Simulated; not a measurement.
# CBAsH4F2, PBEsol: a self-consistent calculation at fixed positions

Program: an electronic-structure code (development build), plane waves with its own PAW datasets. The system is an isolated atom, molecule or cluster in a periodic box.

## Input

Lengths are in Å, energies in eV and positions fractional. Keys for the starting density, mixing and convergence are left out.

```yaml
crystal:
  lattice:
    - [12.925818, 0.0, 0.0]
    - [0.0, 13.008124, 0.0]
    - [0.0, 0.0, 12.39324]
  atoms:
    - { symbol: C, position: [0.566631357, 0.448944817, 0.460264987] }
    - { symbol: B, position: [0.47534081, 0.439469099, 0.532582406] }
    - { symbol: As, position: [0.367595003, 0.564426814, 0.532693374] }
    - { symbol: H, position: [0.547932223, 0.455251485, 0.383391756] }
    - { symbol: H, position: [0.615220164, 0.375738734, 0.471499515] }
    - { symbol: F, position: [0.632404997, 0.51664028, 0.490800999] }
    - { symbol: F, position: [0.463061055, 0.365269139, 0.616608244] }
    - { symbol: H, position: [0.422709048, 0.634730861, 0.602955956] }
    - { symbol: H, position: [0.400844579, 0.602787444, 0.426821946] }
kpoints:
  mp_grid: { grid: [1, 1, 1], shift: [0.0, 0.0, 0.0] }
magnetization:
  spin_polarized: false
scf:
  occupations: { method: gaussian, width: 0.0468 }
  lower_state_search: "off"
hamiltonian:
  pseudopotentials: { kind: paw }
  xc: pbesol
basis:
  ecutwfc: 420
```

## Result

- Free energy: -6873.6263 eV per cell, -763.7363 eV per atom (its zero depends on the PAW datasets)
- Energy extrapolated to zero smearing: -6873.6263 eV per cell
- Valence electrons: 40
- k-points at the start of the run: 1
- Spin: not polarised

Electrons near each atom are the smooth valence density's integral over a sphere (radii in Å: C 1.06, B 1.15, As 1.40, H 0.66, F 0.96). The spheres may overlap, only waves up to 11 Å⁻¹ are summed, and the values aren't ionic charges.

| Atom | Electrons |
|---|---|
| C 1 | 5.39 |
| B 2 | 3.73 |
| As 3 | 14.54 |
| H 4 | 1.02 |
| H 5 | 0.82 |
| F 6 | 6.94 |
| F 7 | 6.73 |
| H 8 | 0.72 |
| H 9 | 0.72 |

Long-wave Fourier components of the smooth valence density, as the integral over the cell of the density times exp(-iG·r), in electrons:

| h k l | d, Å | Re | Im |
|---|---|---|---|
| 0 1 0 | 13.008 | -34.2 | -0.58 |
| 1 0 0 | 12.926 | -30.8 | -6.24 |
| 0 0 1 | 12.393 | -36.1 | 6.27 |
| 1 1 0 | 9.169 | 29.9 | 7.12 |
| 1 -1 0 | 9.169 | 22.0 | 2.24 |
| 0 1 1 | 8.973 | 33.1 | -4.89 |
| 0 1 -1 | 8.973 | 29.5 | 3.74 |
| 1 0 1 | 8.946 | 31.7 | 0.06 |
| 1 0 -1 | 8.946 | 23.1 | 10.7 |
| 1 1 1 | 7.371 | -33.1 | -1.93 |
| 1 1 -1 | 7.371 | -21.7 | -8.67 |
| 1 -1 1 | 7.371 | -21.0 | 0.86 |
| 1 -1 -1 | 7.371 | -18.2 | -6.54 |
| 0 2 0 | 6.504 | 20.5 | -1.33 |

This state isn't known to be the ground state.
